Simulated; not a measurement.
# B4W4Co4, PBE: a self-consistent calculation at fixed positions

Program: an electronic-structure code (development build), plane waves with its own PAW datasets. The cell is strained, with displaced atoms. It was generated, and needn't be a real material.

## Input

Lengths are in Å, energies in eV and positions fractional. Keys for the starting density, mixing and convergence are left out.

```yaml
crystal:
  lattice:
    - [5.53219, -0.053031, 0.063875]
    - [-0.029566, 3.072635, 0.014471]
    - [0.073959, 0.030054, 6.474812]
  atoms:
    - { symbol: B, position: [0.761187, 0.235002, 0.614481] }
    - { symbol: B, position: [0.757946, 0.724859, 0.133965] }
    - { symbol: B, position: [0.261237, 0.242542, 0.892503] }
    - { symbol: B, position: [0.226255, 0.777956, 0.387446] }
    - { symbol: W, position: [0.024919, 0.239572, 0.173254] }
    - { symbol: W, position: [0.480155, 0.780958, 0.669754] }
    - { symbol: W, position: [0.514869, 0.225535, 0.308572] }
    - { symbol: W, position: [0.971346, 0.727592, 0.827126] }
    - { symbol: Co, position: [0.155239, 0.22688, 0.551375] }
    - { symbol: Co, position: [0.344266, 0.734219, 0.065631] }
    - { symbol: Co, position: [0.616285, 0.225749, 0.933423] }
    - { symbol: Co, position: [0.872117, 0.775266, 0.428142] }
kpoints:
  mp_grid: { grid: [3, 6, 3], shift: [0.5, 0.5, 0.0] }
magnetization:
  spin_polarized: false
scf:
  occupations: { method: fermi_dirac }
  lower_state_search: "off"
hamiltonian:
  pseudopotentials: { kind: paw }
  xc: pbe
basis:
  ecutwfc: 420
```

## Result

- Free energy: -62668.8048 eV per cell, -5222.4004 eV per atom (its zero depends on the PAW datasets)
- Energy extrapolated to zero smearing: -62668.7401 eV per cell
- Valence electrons: 136
- k-points at the start of the run: 27
- Spin: not polarised

Electrons near each atom are the smooth valence density's integral over a sphere (radii in Å: B 1.15, W 1.40, Co 1.39). The spheres may overlap, only waves up to 11 Å⁻¹ are summed, and the values aren't ionic charges.

| Atom | Electrons |
|---|---|
| B 1 | 3.46 |
| B 2 | 3.56 |
| B 3 | 3.62 |
| B 4 | 3.82 |
| W 5 | 13.35 |
| W 6 | 13.15 |
| W 7 | 13.15 |
| W 8 | 13.03 |
| Co 9 | 18.34 |
| Co 10 | 18.39 |
| Co 11 | 18.14 |
| Co 12 | 18.36 |

Long-wave Fourier components of the smooth valence density, as the integral over the cell of the density times exp(-iG·r), in electrons:

| h k l | d, Å | Re | Im |
|---|---|---|---|
| 0 0 1 | 6.473 | 0.58 | -2.80 |
| 1 0 0 | 5.530 | -0.45 | -4.26 |
| 1 0 1 | 4.254 | -18.2 | -2.73 |
| 1 0 -1 | 4.158 | -15.7 | 2.65 |
| 0 0 2 | 3.237 | 17.8 | 1.13 |
| 0 1 0 | 3.072 | 6.93 | -0.09 |
| 1 0 2 | 2.822 | -23.4 | -2.79 |
| 0 1 1 | 2.786 | -6.14 | -0.25 |
| 1 0 -2 | 2.766 | 25.3 | -6.50 |
| 2 0 0 | 2.765 | 12.5 | 0.85 |
| 0 1 -1 | 2.765 | -2.89 | -0.29 |
| 1 -1 0 | 2.708 | 0.22 | -2.49 |
| 1 1 0 | 2.664 | -2.39 | 5.38 |
| 2 0 1 | 2.564 | 13.3 | -0.07 |

This state isn't known to be the ground state. Spin polarisation was switched off, and a magnetic state may lie much lower.
